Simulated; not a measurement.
# S4BInCd, PBE0: a self-consistent calculation at fixed positions

Program: an electronic-structure code (development build), plane waves with its own PAW datasets. The cell is a known structure type with other elements put in, at an estimated volume. It was generated, and needn't be a real material.

## Input

Lengths are in Å, energies in eV and positions fractional. Keys for the starting density, mixing and convergence are left out.

```yaml
crystal:
  lattice:
    - [3.766863, 0.0, 0.0]
    - [-1.883431, 3.2622, 0.0]
    - [0.0, 0.0, 12.243507]
  atoms:
    - { symbol: S, position: [0.0, 0.0, 0.342] }
    - { symbol: S, position: [0.3333, 0.6667, 0.102] }
    - { symbol: B, position: [0.3333, 0.6667, 0.286] }
    - { symbol: In, position: [0.3333, 0.6667, 0.804] }
    - { symbol: Cd, position: [0.0, 0.0, 0.537] }
    - { symbol: S, position: [0.6667, 0.3333, 0.923] }
    - { symbol: S, position: [0.3333, 0.6667, 0.611] }
kpoints:
  mp_grid: { grid: [3, 3, 1], shift: [0, 0, 0] }
magnetization:
  spin_polarized: false
scf:
  occupations: { method: fermi_dirac }
hamiltonian:
  pseudopotentials: { kind: paw }
  xc: pbe0
basis:
  ecutwfc: 420
```

## Result

The hybrid ran on the mesh above. Its free energy and density were then corrected to a 6×6×2 mesh, by adding the change that a PBE run showed between the two meshes.

- Free energy: -17623.1587 eV per cell, -2517.5941 eV per atom (its zero depends on the PAW datasets)
- Valence electrons: 60
- k-points at the start of the run: 4
- Spin: not polarised

Electrons near each atom are the smooth valence density's integral over a sphere (radii in Å: S 1.32, B 1.15, In 1.40, Cd 1.40). The spheres may overlap, only waves up to 11 Å⁻¹ are summed, and the values aren't ionic charges.

| Atom | Electrons |
|---|---|
| S 1 | 5.27 |
| S 2 | 4.98 |
| B 3 | 2.20 |
| In 4 | 11.47 |
| Cd 5 | 19.13 |
| S 6 | 5.14 |
| S 7 | 5.70 |

Long-wave Fourier components of the smooth valence density, as its integral over the cell times exp(-iG·r), in electrons:

| h k l | d, Å | Re | Im |
|---|---|---|---|
| 0 0 1 | 12.243 | -13.1 | 11.5 |
| 0 0 2 | 6.122 | 8.37 | -1.28 |
| 0 0 3 | 4.081 | -14.4 | 9.46 |
| 1 0 0 | 3.262 | 7.99 | -10.7 |
| 0 1 0 | 3.262 | 7.99 | 10.7 |
| 1 -1 0 | 3.262 | 7.98 | 10.7 |
| 1 0 1 | 3.152 | -13.1 | -2.82 |
| 1 0 -1 | 3.152 | -21.8 | 3.18 |
| 0 1 1 | 3.152 | -21.8 | -3.18 |
| 0 1 -1 | 3.152 | -13.1 | 2.82 |
| 1 -1 1 | 3.152 | -21.7 | -3.18 |
| 1 -1 -1 | 3.152 | -13.1 | 2.82 |
| 0 0 4 | 3.061 | 2.53 | -21.2 |
| 0 1 2 | 2.879 | 14.4 | -10.8 |

This state isn't known to be the ground state.
